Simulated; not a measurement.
# PbO8V6, a composed functional +U: a self-consistent calculation at fixed positions

Program: an electronic-structure code (development build), plane waves with its own PAW datasets. The cell is a known structure type with other elements put in, at an estimated volume. It was generated, and needn't be a real material.

## Input

Lengths are in Å, energies in eV and positions fractional. Keys for the starting density, mixing and convergence are left out.

```yaml
crystal:
  lattice:
    - [0.0, 4.29112512, 4.29112512]
    - [4.29112512, 0.0, 4.29112512]
    - [4.29112512, 4.29112512, 0.0]
  atoms:
    - { symbol: Pb, position: [0.0, 0.0, 0.0] }
    - { symbol: O, position: [0.748, 0.252, 0.252] }
    - { symbol: O, position: [0.252, 0.748, 0.252] }
    - { symbol: O, position: [0.252, 0.748, 0.748] }
    - { symbol: O, position: [0.748, 0.252, 0.748] }
    - { symbol: O, position: [0.252, 0.252, 0.748] }
    - { symbol: O, position: [0.748, 0.748, 0.252] }
    - { symbol: O, position: [0.25, 0.25, 0.25] }
    - { symbol: O, position: [0.75, 0.75, 0.75] }
    - { symbol: V, position: [0.5, 0.0, 0.0] }
    - { symbol: V, position: [0.5, 0.0, 0.5] }
    - { symbol: V, position: [0.0, 0.5, 0.5] }
    - { symbol: V, position: [0.0, 0.5, 0.0] }
    - { symbol: V, position: [0.5, 0.5, 0.0] }
    - { symbol: V, position: [0.0, 0.0, 0.5] }
kpoints:
  mp_grid: { grid: [4, 4, 4], shift: [0.0, 0.0, 0.0] }
magnetization:
  spin_polarized: false
scf:
  occupations: { method: fermi_dirac, width: 0.0202 }
  lower_state_search: "off"
hamiltonian:
  pseudopotentials: { kind: paw }
  xc:
    exchange: { pbe: { weight: 1.0, kappa: 0.718, mu: 0.2666 } }
    correlation: { pbe: { weight: 1.0, beta: 0.0348 } }
  hubbard:
    projectors: all-electron-ortho-atomic
    sites: [{ species: V, l: d, u_eff: 6.09 }]
basis:
  ecutwfc: 420
```

## Result

- Free energy: -34148.0843 eV per cell, -2276.5390 eV per atom (its zero depends on the PAW datasets)
- Energy extrapolated to zero smearing: -34148.0747 eV per cell
- Valence electrons: 140
- k-points at the start of the run: 8
- Spin: not polarised

Electrons near each atom are the smooth valence density's integral over a sphere (radii in Å: Pb 1.40, O 0.95, V 1.40). The spheres may overlap, only waves up to 11 Å⁻¹ are summed, and the values aren't ionic charges.

| Atom | Electrons |
|---|---|
| Pb 1 | 12.62 |
| O 2 | 5.77 |
| O 3 | 5.77 |
| O 4 | 5.77 |
| O 5 | 5.77 |
| O 6 | 5.77 |
| O 7 | 5.77 |
| O 8 | 5.82 |
| O 9 | 5.82 |
| V 10 | 12.34 |
| V 11 | 12.34 |
| V 12 | 12.34 |
| V 13 | 12.34 |
| V 14 | 12.34 |
| V 15 | 12.34 |

Eigenvalues of the Hubbard occupation matrices (for one spin):

- V 10 3d: 0.07 0.11 0.13 0.49 0.98
- V 11 3d: 0.07 0.11 0.13 0.49 0.98
- V 12 3d: 0.07 0.11 0.13 0.49 0.98
- V 13 3d: 0.07 0.11 0.13 0.49 0.98
- V 14 3d: 0.07 0.11 0.13 0.49 0.98
- V 15 3d: 0.07 0.11 0.13 0.49 0.98

Long-wave Fourier components of the smooth valence density, as its integral over the cell times exp(-iG·r), in electrons:

| h k l | d, Å | Re | Im |
|---|---|---|---|
| 0 0 1 | 4.955 | 10.3 | 0.00 |
| 0 1 0 | 4.955 | 10.3 | 0.00 |
| 1 0 0 | 4.955 | 10.3 | 0.00 |
| 1 1 1 | 4.955 | 10.3 | 0.00 |
| 0 1 1 | 4.291 | -10.3 | 0.00 |
| 1 0 1 | 4.291 | -10.3 | 0.00 |
| 1 1 0 | 4.291 | -10.3 | 0.00 |
| 0 1 -1 | 3.034 | -9.13 | 0.00 |
| 1 0 -1 | 3.034 | -9.13 | 0.00 |
| 1 1 2 | 3.034 | -9.13 | 0.00 |
| 1 -1 0 | 3.034 | -9.13 | 0.00 |
| 1 2 1 | 3.034 | -9.13 | 0.00 |
| 2 1 1 | 3.034 | -9.13 | 0.00 |
| 0 1 2 | 2.588 | 6.07 | 0.00 |

A later search on this cell and these settings reached a lower state, so the state above isn't the ground state.
